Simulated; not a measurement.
# O16As8Rb8, r2SCAN: a self-consistent calculation at fixed positions

Program: an electronic-structure code (development build), plane waves with its own PAW datasets. The cell is a slab in vacuum. It was generated, and needn't be a real material.

## Input

Lengths are in Å, energies in eV and positions fractional. Keys for the starting density, mixing and convergence are left out.

```yaml
crystal:
  lattice:
    - [7.785535, 0.0, 0.0]
    - [0.11794, -7.417739, 0.0]
    - [0.0, 0.0, 26.65057164]
  atoms:
    - { symbol: O, position: [0.035319, 0.250845, 0.478962] }
    - { symbol: O, position: [0.041381, 0.239146, 0.67835343] }
    - { symbol: O, position: [0.943669, 0.726729, 0.37269826] }
    - { symbol: O, position: [0.955242, 0.698952, 0.57895483] }
    - { symbol: O, position: [0.452757, 0.241456, 0.36529885] }
    - { symbol: O, position: [0.462037, 0.238068, 0.58198741] }
    - { symbol: O, position: [0.565166, 0.725627, 0.4683117] }
    - { symbol: O, position: [0.54668, 0.724403, 0.67854174] }
    - { symbol: As, position: [0.856663, 0.11609, 0.4710653] }
    - { symbol: As, position: [0.849555, 0.139733, 0.67657907] }
    - { symbol: As, position: [0.126297, 0.846493, 0.3677895] }
    - { symbol: As, position: [0.139432, 0.842184, 0.57837454] }
    - { symbol: As, position: [0.63538, 0.135367, 0.37146305] }
    - { symbol: As, position: [0.636441, 0.113877, 0.58443482] }
    - { symbol: As, position: [0.356779, 0.853128, 0.47340529] }
    - { symbol: As, position: [0.380263, 0.838306, 0.6810575] }
    - { symbol: Rb, position: [0.388983, 0.367236, 0.48095396] }
    - { symbol: Rb, position: [0.40026, 0.339054, 0.67679529] }
    - { symbol: Rb, position: [0.597082, 0.646981, 0.37280148] }
    - { symbol: Rb, position: [0.599251, 0.605291, 0.57910967] }
    - { symbol: Rb, position: [0.10937, 0.343073, 0.37412248] }
    - { symbol: Rb, position: [0.093113, 0.36536, 0.57387729] }
    - { symbol: Rb, position: [0.881541, 0.620405, 0.47418855] }
    - { symbol: Rb, position: [0.90048, 0.623675, 0.67563122] }
    - { symbol: O, position: [0.753556, 0.286196, 0.42003315] }
    - { symbol: O, position: [0.751634, 0.260384, 0.62397344] }
    - { symbol: O, position: [0.262936, 0.729333, 0.32261884] }
    - { symbol: O, position: [0.231718, 0.723239, 0.52055187] }
    - { symbol: O, position: [0.262608, 0.730429, 0.42492726] }
    - { symbol: O, position: [0.248404, 0.703862, 0.62286796] }
    - { symbol: O, position: [0.738079, 0.244931, 0.3189425] }
    - { symbol: O, position: [0.774416, 0.234854, 0.53432751] }
kpoints:
  mp_grid: { grid: [3, 3, 1], shift: [0.5, 0.5, 0.0] }
magnetization:
  spin_polarized: false
scf:
  occupations: { method: fermi_dirac }
  lower_state_search: "off"
hamiltonian:
  pseudopotentials: { kind: paw }
  xc: r2scan
efield:
  axis: 3
  dipole_correction: true
basis:
  ecutwfc: 500
```

## Result

- Free energy: -74236.9963 eV per cell, -2319.9061 eV per atom (its zero depends on the PAW datasets)
- Energy extrapolated to zero smearing: -74236.6942 eV per cell
- Valence electrons: 288
- k-points at the start of the run: 5
- Spin: not polarised

Electrons near each atom are the smooth valence density's integral over a sphere (radii in Å: O 0.95, As 1.40, Rb 1.40). The spheres may overlap, only waves up to 11 Å⁻¹ are summed, and the values aren't ionic charges.

| Atom | Electrons |
|---|---|
| O 1 | 5.72 |
| O 2 | 5.73 |
| O 3 | 5.71 |
| O 4 | 5.71 |
| O 5 | 5.78 |
| O 6 | 5.85 |
| O 7 | 5.64 |
| O 8 | 5.93 |
| As 9 | 14.53 |
| As 10 | 14.95 |
| As 11 | 14.93 |
| As 12 | 14.95 |
| As 13 | 15.37 |
| As 14 | 15.52 |
| As 15 | 14.95 |
| As 16 | 15.17 |
| Rb 17 | 7.47 |
| Rb 18 | 7.47 |
| Rb 19 | 7.49 |
| Rb 20 | 7.48 |
| Rb 21 | 7.46 |
| Rb 22 | 7.51 |
| Rb 23 | 7.50 |
| Rb 24 | 7.48 |
| O 25 | 5.62 |
| O 26 | 5.83 |
| O 27 | 5.53 |
| O 28 | 5.72 |
| O 29 | 5.75 |
| O 30 | 5.71 |
| O 31 | 5.51 |
| O 32 | 5.65 |

Long-wave Fourier components of the smooth valence density, as its integral over the cell times exp(-iG·r), in electrons:

| h k l | d, Å | Re | Im |
|---|---|---|---|
| 0 0 1 | 26.651 | -214 | 23.1 |
| 0 0 2 | 13.325 | 57.7 | -15.0 |
| 0 0 3 | 8.883 | 52.4 | -12.8 |
| 1 0 0 | 7.785 | -1.33 | 3.98 |
| 1 0 1 | 7.472 | -2.52 | -3.62 |
| 1 0 -1 | 7.472 | 0.75 | -1.46 |
| 0 1 0 | 7.418 | 20.8 | 2.93 |
| 0 1 1 | 7.146 | -13.4 | -1.24 |
| 0 1 -1 | 7.146 | -16.1 | -4.27 |
| 1 0 2 | 6.722 | 6.51 | -0.50 |
| 1 0 -2 | 6.722 | 3.08 | -1.09 |
| 0 0 4 | 6.663 | -54.9 | 21.7 |
| 0 1 2 | 6.481 | -0.77 | 3.15 |
| 0 1 -2 | 6.481 | 5.07 | 1.85 |

This state isn't known to be the ground state.
